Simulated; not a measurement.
# Ge12Mn12Lu2, PBE: a self-consistent calculation at fixed positions

Program: an electronic-structure code (development build), plane waves with its own PAW datasets. The cell is a crystal's, with a point defect. It was generated, and needn't be a real material.

## Input

Lengths are in Å, energies in eV and positions fractional. Keys for the starting density, mixing and convergence are left out.

```yaml
crystal:
  lattice:
    - [8.021316, 4.696892, -0.179353]
    - [-2.521078, 4.432417, 0.191152]
    - [2.460962, 4.742232, 8.409543]
  atoms:
    - { symbol: Ge, position: [0.385263, 0.38311, 0.178731] }
    - { symbol: Ge, position: [0.922646, 0.905807, 0.170415] }
    - { symbol: Ge, position: [0.091702, 0.105191, 0.835104] }
    - { symbol: Ge, position: [0.572009, 0.559278, 0.855033] }
    - { symbol: Ge, position: [0.16297, 0.563246, 0.003223] }
    - { symbol: Mn, position: [0.653798, 0.980629, 0.024966] }
    - { symbol: Ge, position: [0.363349, 0.020177, 0.987183] }
    - { symbol: Ge, position: [0.839655, 0.506258, 0.984878] }
    - { symbol: Mn, position: [0.12125, 0.610688, 0.252041] }
    - { symbol: Mn, position: [0.616859, 0.130037, 0.268258] }
    - { symbol: Mn, position: [0.102269, 0.106178, 0.242984] }
    - { symbol: Mn, position: [0.606754, 0.610143, 0.262659] }
    - { symbol: Mn, position: [0.394232, 0.885139, 0.234971] }
    - { symbol: Mn, position: [0.889017, 0.412349, 0.223184] }
    - { symbol: Mn, position: [0.114206, 0.585778, 0.745924] }
    - { symbol: Mn, position: [0.608088, 0.10536, 0.759804] }
    - { symbol: Mn, position: [0.371622, 0.313668, 0.762876] }
    - { symbol: Mn, position: [0.874955, 0.885321, 0.751285] }
    - { symbol: Ge, position: [0.374078, 0.864002, 0.757952] }
    - { symbol: Mn, position: [0.857316, 0.345201, 0.766802] }
    - { symbol: Lu, position: [0.239511, 0.207202, 0.526671] }
    - { symbol: Lu, position: [0.768805, 0.779287, 0.490371] }
    - { symbol: Ge, position: [0.429815, 0.729251, 0.499377] }
    - { symbol: Ge, position: [0.895637, 0.263187, 0.507976] }
    - { symbol: Ge, position: [0.081108, 0.726833, 0.51859] }
    - { symbol: Ge, position: [0.570719, 0.298785, 0.489703] }
kpoints:
  mp_grid: { grid: [2, 4, 2], shift: [0.0, 0.0, 0.5] }
magnetization:
  spin_polarized: false
scf:
  occupations: { method: fermi_dirac }
  lower_state_search: "off"
hamiltonian:
  pseudopotentials: { kind: paw }
  xc: pbe
basis:
  ecutwfc: 420
```

## Result

- Free energy: -127787.0487 eV per cell, -4914.8865 eV per atom (its zero depends on the PAW datasets)
- Energy extrapolated to zero smearing: -127786.4212 eV per cell
- Valence electrons: 398
- k-points at the start of the run: 8
- Spin: not polarised

Electrons near each atom are the smooth valence density's integral over a sphere (radii in Å: Ge 1.40, Mn 1.40, Lu 1.40). The spheres may overlap, only waves up to 11 Å⁻¹ are summed, and the values aren't ionic charges.

| Atom | Electrons |
|---|---|
| Ge 1 | 12.97 |
| Ge 2 | 13.09 |
| Ge 3 | 13.13 |
| Ge 4 | 12.90 |
| Ge 5 | 13.15 |
| Mn 6 | 14.48 |
| Ge 7 | 13.30 |
| Ge 8 | 13.05 |
| Mn 9 | 14.72 |
| Mn 10 | 14.67 |
| Mn 11 | 14.64 |
| Mn 12 | 14.96 |
| Mn 13 | 14.73 |
| Mn 14 | 14.74 |
| Mn 15 | 14.84 |
| Mn 16 | 14.84 |
| Mn 17 | 15.04 |
| Mn 18 | 14.71 |
| Ge 19 | 13.34 |
| Mn 20 | 14.76 |
| Lu 21 | 22.98 |
| Lu 22 | 22.96 |
| Ge 23 | 13.23 |
| Ge 24 | 13.15 |
| Ge 25 | 13.17 |
| Ge 26 | 13.38 |

Long-wave Fourier components of the smooth valence density, as its integral over the cell times exp(-iG·r), in electrons:

| h k l | d, Å | Re | Im |
|---|---|---|---|
| 0 0 1 | 8.382 | -13.6 | 1.11 |
| 1 0 0 | 8.264 | -0.18 | 0.69 |
| 1 0 1 | 7.993 | 2.31 | 0.62 |
| 0 1 1 | 4.972 | 11.1 | 4.04 |
| 1 0 -1 | 4.873 | -8.17 | -4.05 |
| 0 1 0 | 4.773 | 4.92 | -3.98 |
| 1 0 2 | 4.707 | -14.7 | -7.99 |
| 2 0 1 | 4.645 | -6.17 | -8.83 |
| 1 1 1 | 4.491 | -10.1 | -3.96 |
| 1 -1 0 | 4.436 | -10.0 | -7.24 |
| 0 0 2 | 4.191 | -36.9 | 0.21 |
| 2 0 0 | 4.132 | 1.20 | 3.92 |
| 1 -1 -1 | 4.062 | -28.5 | 1.13 |
| 1 1 2 | 4.036 | -5.63 | 5.54 |

This state isn't known to be the ground state.
